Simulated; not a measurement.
# Cu2Al2Br8, RPBE: a self-consistent calculation at fixed positions

Program: an electronic-structure code (development build), plane waves with its own PAW datasets. The cell is strained, with displaced atoms. It was generated, and needn't be a real material.

## Input

Lengths are in Å, energies in eV and positions fractional. Keys for the starting density, mixing and convergence are left out.

```yaml
crystal:
  lattice:
    - [5.600887, -0.302201, 0.124328]
    - [-0.302201, 5.917336, 0.165136]
    - [0.230011, 0.305508, 10.352715]
  atoms:
    - { symbol: Cu, position: [0.514537, 0.45047, 0.488079] }
    - { symbol: Cu, position: [0.590127, 0.51828, 0.000304] }
    - { symbol: Al, position: [0.561181, 0.998155, 0.25239] }
    - { symbol: Al, position: [0.958351, 0.511942, 0.739248] }
    - { symbol: Br, position: [0.737042, 0.239453, 0.371655] }
    - { symbol: Br, position: [0.21362, 0.192833, 0.632638] }
    - { symbol: Br, position: [0.25141, 0.77922, 0.356064] }
    - { symbol: Br, position: [0.741156, 0.765687, 0.61162] }
    - { symbol: Br, position: [0.710471, 0.756456, 0.127934] }
    - { symbol: Br, position: [0.244669, 0.777421, 0.871663] }
    - { symbol: Br, position: [0.278232, 0.223721, 0.122157] }
    - { symbol: Br, position: [0.733402, 0.313612, 0.861548] }
kpoints:
  mp_grid: { grid: [3, 3, 2], shift: [0.5, 0.0, 0.5] }
magnetization:
  spin_polarized: false
scf:
  occupations: { method: fermi_dirac }
  lower_state_search: "off"
hamiltonian:
  pseudopotentials: { kind: paw }
  xc: rpbe
basis:
  ecutwfc: 420
```

## Result

- Free energy: -36663.3518 eV per cell, -3055.2793 eV per atom (its zero depends on the PAW datasets)
- Energy extrapolated to zero smearing: -36663.3518 eV per cell
- Valence electrons: 100
- k-points at the start of the run: 9
- Spin: not polarised

Electrons near each atom are the smooth valence density's integral over a sphere (radii in Å: Cu 1.40, Al 1.40, Br 1.40). The spheres may overlap, only waves up to 11 Å⁻¹ are summed, and the values aren't ionic charges.

| Atom | Electrons |
|---|---|
| Cu 1 | 18.43 |
| Cu 2 | 19.00 |
| Al 3 | 2.71 |
| Al 4 | 2.41 |
| Br 5 | 6.36 |
| Br 6 | 6.05 |
| Br 7 | 6.17 |
| Br 8 | 6.11 |
| Br 9 | 6.51 |
| Br 10 | 6.04 |
| Br 11 | 6.13 |
| Br 12 | 6.53 |

Long-wave Fourier components of the smooth valence density, as the integral over the cell of the density times exp(-iG·r), in electrons:

| h k l | d, Å | Re | Im |
|---|---|---|---|
| 0 0 1 | 10.331 | -0.10 | -1.77 |
| 0 1 0 | 5.884 | -30.2 | -2.44 |
| 1 0 0 | 5.573 | -34.1 | 11.6 |
| 0 1 1 | 5.253 | -2.94 | 4.56 |
| 0 0 2 | 5.165 | 28.7 | 2.21 |
| 1 0 1 | 5.008 | 0.70 | 12.5 |
| 0 1 -1 | 4.984 | -3.16 | 9.95 |
| 1 0 -1 | 4.808 | 0.46 | -0.05 |
| 1 -1 0 | 4.281 | 28.1 | -17.7 |
| 0 1 2 | 4.005 | -30.4 | -7.39 |
| 1 -1 -1 | 3.964 | -1.99 | -2.01 |
| 1 -1 1 | 3.945 | 1.27 | -2.86 |
| 1 0 2 | 3.884 | -29.3 | 8.48 |
| 1 1 0 | 3.847 | 26.7 | -11.3 |

This state isn't known to be the ground state.
